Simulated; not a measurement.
# KYb2F7, PBE: a self-consistent calculation at fixed positions

Program: an electronic-structure code (development build), plane waves with its own PAW datasets. The cell matches entry 1008916 of the Crystallography Open Database, at 1.049 times its volume per atom.

## Input

Lengths are in Å, energies in eV and positions fractional. Keys for the starting density, mixing and convergence are left out.

```yaml
crystal:
  lattice:
    - [6.633059, 0.0, 0.0]
    - [0.0, 4.284867, 0.0]
    - [-2.860161, 0.0, 5.879818]
  atoms:
    - { symbol: K, position: [0.5, 0.5, 0.0] }
    - { symbol: Yb, position: [0.1922, 0.0, 0.3088] }
    - { symbol: Yb, position: [0.8078, 0.0, 0.6912] }
    - { symbol: F, position: [0.543, 0.0, 0.329] }
    - { symbol: F, position: [0.457, 0.0, 0.671] }
    - { symbol: F, position: [0.1674, 0.0, 0.9546] }
    - { symbol: F, position: [0.8326, 0.0, 0.0454] }
    - { symbol: F, position: [0.2112, 0.5, 0.2932] }
    - { symbol: F, position: [0.7888, 0.5, 0.7068] }
    - { symbol: F, position: [0.0, 0.8928, 0.5] }
kpoints:
  mp_grid: { grid: [3, 4, 3], shift: [0.5, 0.5, 0.5] }
magnetization:
  spin_polarized: false
scf:
  occupations: { method: fermi_dirac }
  lower_state_search: "off"
hamiltonian:
  pseudopotentials: { kind: paw }
  xc: pbe
basis:
  ecutwfc: 420
```

## Result

- Free energy: -34801.6302 eV per cell, -3480.1630 eV per atom (its zero depends on the PAW datasets)
- Energy extrapolated to zero smearing: -34801.3040 eV per cell
- Valence electrons: 106
- k-points at the start of the run: 10
- Spin: not polarised

Electrons near each atom are the smooth valence density's integral over a sphere (radii in Å: K 1.40, Yb 1.40, F 0.96). The spheres may overlap, only waves up to 11 Å⁻¹ are summed, and the values aren't ionic charges.

| Atom | Electrons |
|---|---|
| K 1 | 7.78 |
| Yb 2 | 22.05 |
| Yb 3 | 22.05 |
| F 4 | 6.72 |
| F 5 | 6.72 |
| F 6 | 6.72 |
| F 7 | 6.72 |
| F 8 | 6.75 |
| F 9 | 6.75 |
| F 10 | 6.73 |

Long-wave Fourier components of the smooth valence density, as the integral over the cell of the density times exp(-iG·r), in electrons:

| h k l | d, Å | Re | Im |
|---|---|---|---|
| 1 0 0 | 5.965 | 11.1 | 0.00 |
| 0 0 1 | 5.880 | -11.5 | 0.00 |
| 1 0 -1 | 5.583 | 34.5 | 0.00 |
| 0 1 0 | 4.285 | 49.6 | 4.00 |
| 1 0 1 | 3.493 | -41.9 | 0.00 |
| 1 1 0 | 3.480 | 14.4 | 3.74 |
| 1 -1 0 | 3.480 | 14.4 | -3.74 |
| 0 1 1 | 3.463 | -14.1 | -3.73 |
| 0 1 -1 | 3.463 | -14.1 | -3.73 |
| 1 1 -1 | 3.399 | 22.0 | -3.72 |
| 1 -1 -1 | 3.399 | 22.0 | 3.72 |
| 2 0 -1 | 3.307 | 30.2 | 0.00 |
| 1 0 -2 | 3.263 | -30.2 | 0.00 |
| 2 0 0 | 2.982 | -19.6 | 0.00 |

This state isn't known to be the ground state.
